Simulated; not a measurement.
# Cl16Zr4, PBE: a self-consistent calculation at fixed positions

Program: an electronic-structure code (development build), plane waves with its own PAW datasets. The cell is strained, with displaced atoms. It was generated, and needn't be a real material.

## Input

Lengths are in Å, energies in eV and positions fractional. Keys for the starting density, mixing and convergence are left out.

```yaml
crystal:
  lattice:
    - [6.426301, 0.00359, 0.041505]
    - [-2.046221, 7.079169, 5.804737]
    - [-2.054582, -7.259516, 6.028052]
  atoms:
    - { symbol: Cl, position: [0.224606, 0.544968, 0.460988] }
    - { symbol: Cl, position: [0.24144, 0.055767, 0.961194] }
    - { symbol: Cl, position: [0.738346, 0.292488, 0.189951] }
    - { symbol: Cl, position: [0.770942, 0.818785, 0.698175] }
    - { symbol: Cl, position: [0.767162, 0.960516, 0.05619] }
    - { symbol: Cl, position: [0.775717, 0.442816, 0.549028] }
    - { symbol: Cl, position: [0.209988, 0.187051, 0.297481] }
    - { symbol: Cl, position: [0.23339, 0.691335, 0.798536] }
    - { symbol: Zr, position: [0.008689, 0.230249, 0.055803] }
    - { symbol: Zr, position: [0.004609, 0.722852, 0.560056] }
    - { symbol: Zr, position: [0.986608, 0.290911, 0.471699] }
    - { symbol: Zr, position: [0.9812, 0.786579, 0.964471] }
    - { symbol: Cl, position: [0.771784, 0.698713, 0.351767] }
    - { symbol: Cl, position: [0.746183, 0.185522, 0.816028] }
    - { symbol: Cl, position: [0.261246, 0.41895, 0.052985] }
    - { symbol: Cl, position: [0.259625, 0.936313, 0.572385] }
    - { symbol: Cl, position: [0.265546, 0.811985, 0.18954] }
    - { symbol: Cl, position: [0.272733, 0.307861, 0.685584] }
    - { symbol: Cl, position: [0.751082, 0.086464, 0.449267] }
    - { symbol: Cl, position: [0.727262, 0.56225, 0.942633] }
kpoints:
  mp_grid: { grid: [3, 2, 2], shift: [0.5, 0.5, 0.0] }
magnetization:
  spin_polarized: false
scf:
  occupations: { method: fermi_dirac }
  lower_state_search: "off"
hamiltonian:
  pseudopotentials: { kind: paw }
  xc: pbe
basis:
  ecutwfc: 420
```

## Result

- Free energy: -34041.2603 eV per cell, -1702.0630 eV per atom (its zero depends on the PAW datasets)
- Energy extrapolated to zero smearing: -34041.2603 eV per cell
- Valence electrons: 160
- k-points at the start of the run: 6
- Spin: not polarised

Electrons near each atom are the smooth valence density's integral over a sphere (radii in Å: Cl 1.28, Zr 1.40). The spheres may overlap, only waves up to 11 Å⁻¹ are summed, and the values aren't ionic charges.

| Atom | Electrons |
|---|---|
| Cl 1 | 6.26 |
| Cl 2 | 6.21 |
| Cl 3 | 6.23 |
| Cl 4 | 6.25 |
| Cl 5 | 6.24 |
| Cl 6 | 6.32 |
| Cl 7 | 6.25 |
| Cl 8 | 6.23 |
| Zr 9 | 10.14 |
| Zr 10 | 10.25 |
| Zr 11 | 10.26 |
| Zr 12 | 9.83 |
| Cl 13 | 6.32 |
| Cl 14 | 6.19 |
| Cl 15 | 6.36 |
| Cl 16 | 6.26 |
| Cl 17 | 6.17 |
| Cl 18 | 6.20 |
| Cl 19 | 6.38 |
| Cl 20 | 6.23 |

Long-wave Fourier components of the smooth valence density, as the integral over the cell of the density times exp(-iG·r), in electrons:

| h k l | d, Å | Re | Im |
|---|---|---|---|
| 0 0 1 | 9.276 | -0.94 | 2.28 |
| 0 1 0 | 9.001 | 1.06 | -2.89 |
| 0 1 -1 | 7.167 | 24.6 | -0.19 |
| 1 0 0 | 6.085 | 41.2 | 1.09 |
| 0 1 1 | 5.927 | -2.94 | -2.70 |
| 1 0 -1 | 5.781 | -2.78 | -0.65 |
| 1 -1 0 | 5.751 | -0.57 | -0.32 |
| 1 -1 -1 | 5.154 | 2.05 | -0.02 |
| 1 -1 1 | 4.659 | 21.1 | 0.30 |
| 0 0 2 | 4.638 | 31.6 | -6.25 |
| 1 1 -1 | 4.619 | 19.8 | 0.77 |
| 1 0 1 | 4.596 | -2.87 | -1.42 |
| 1 1 0 | 4.543 | 0.23 | 1.64 |
| 0 2 0 | 4.500 | -31.6 | 2.14 |

This state isn't known to be the ground state.
